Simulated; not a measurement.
# RbF, a composed functional: a self-consistent calculation at fixed positions

Program: an electronic-structure code (development build), plane waves with its own PAW datasets. The cell is a known structure type with other elements put in, then strained and with its atoms displaced. It was generated, and needn't be a real material.

## Input

Lengths are in Å, energies in eV and positions fractional. Keys for the starting density, mixing and convergence are left out.

```yaml
crystal:
  lattice:
    - [-2.9e-05, 3.141703, 3.14854]
    - [3.140935, 0.003552, 3.144959]
    - [3.147322, 3.144509, -0.002835]
  atoms:
    - { symbol: Rb, position: [0.012835, 0.006821, 0.93883] }
    - { symbol: F, position: [0.529679, 0.48791, 0.458919] }
kpoints:
  mp_grid: { grid: [5, 5, 5], shift: [0.0, 0.5, 0.5] }
magnetization:
  spin_polarized: false
scf:
  occupations: { method: fermi_dirac }
  lower_state_search: "off"
hamiltonian:
  pseudopotentials: { kind: paw }
  xc: { exchange: r2scan, correlation: pbesol }
basis:
  ecutwfc: 500
```

## Result

- Free energy: -4098.4069 eV per cell, -2049.2034 eV per atom (its zero depends on the PAW datasets)
- Energy extrapolated to zero smearing: -4098.4069 eV per cell
- Valence electrons: 16
- k-points at the start of the run: 63
- Spin: not polarised

Electrons near each atom are the smooth valence density's integral over a sphere (radii in Å: Rb 1.40, F 0.96). The spheres may overlap, only waves up to 11 Å⁻¹ are summed, and the values aren't ionic charges.

| Atom | Electrons |
|---|---|
| Rb 1 | 7.45 |
| F 2 | 6.69 |

Long-wave Fourier components of the smooth valence density, as the integral over the cell of the density times exp(-iG·r), in electrons:

| h k l | d, Å | Re | Im |
|---|---|---|---|
| 0 0 1 | 3.636 | -1.19 | 0.36 |
| 1 0 0 | 3.631 | -0.93 | 0.73 |
| 1 1 1 | 3.631 | -1.13 | 0.42 |
| 0 1 0 | 3.626 | -1.01 | -0.69 |
| 1 1 0 | 3.148 | 10.2 | -1.19 |
| 0 1 1 | 3.144 | 9.68 | 3.39 |
| 1 0 1 | 3.141 | 10.0 | 1.74 |
| 1 0 -1 | 2.227 | 6.22 | -3.02 |
| 1 1 2 | 2.224 | 6.05 | 3.23 |
| 2 1 1 | 2.224 | 6.86 | 0.27 |
| 0 1 -1 | 2.223 | 6.61 | -1.82 |
| 1 2 1 | 2.222 | 6.73 | 1.52 |
| 1 -1 0 | 2.220 | 6.73 | -1.25 |
| 1 1 -1 | 1.899 | -2.11 | 0.59 |

This state isn't known to be the ground state.
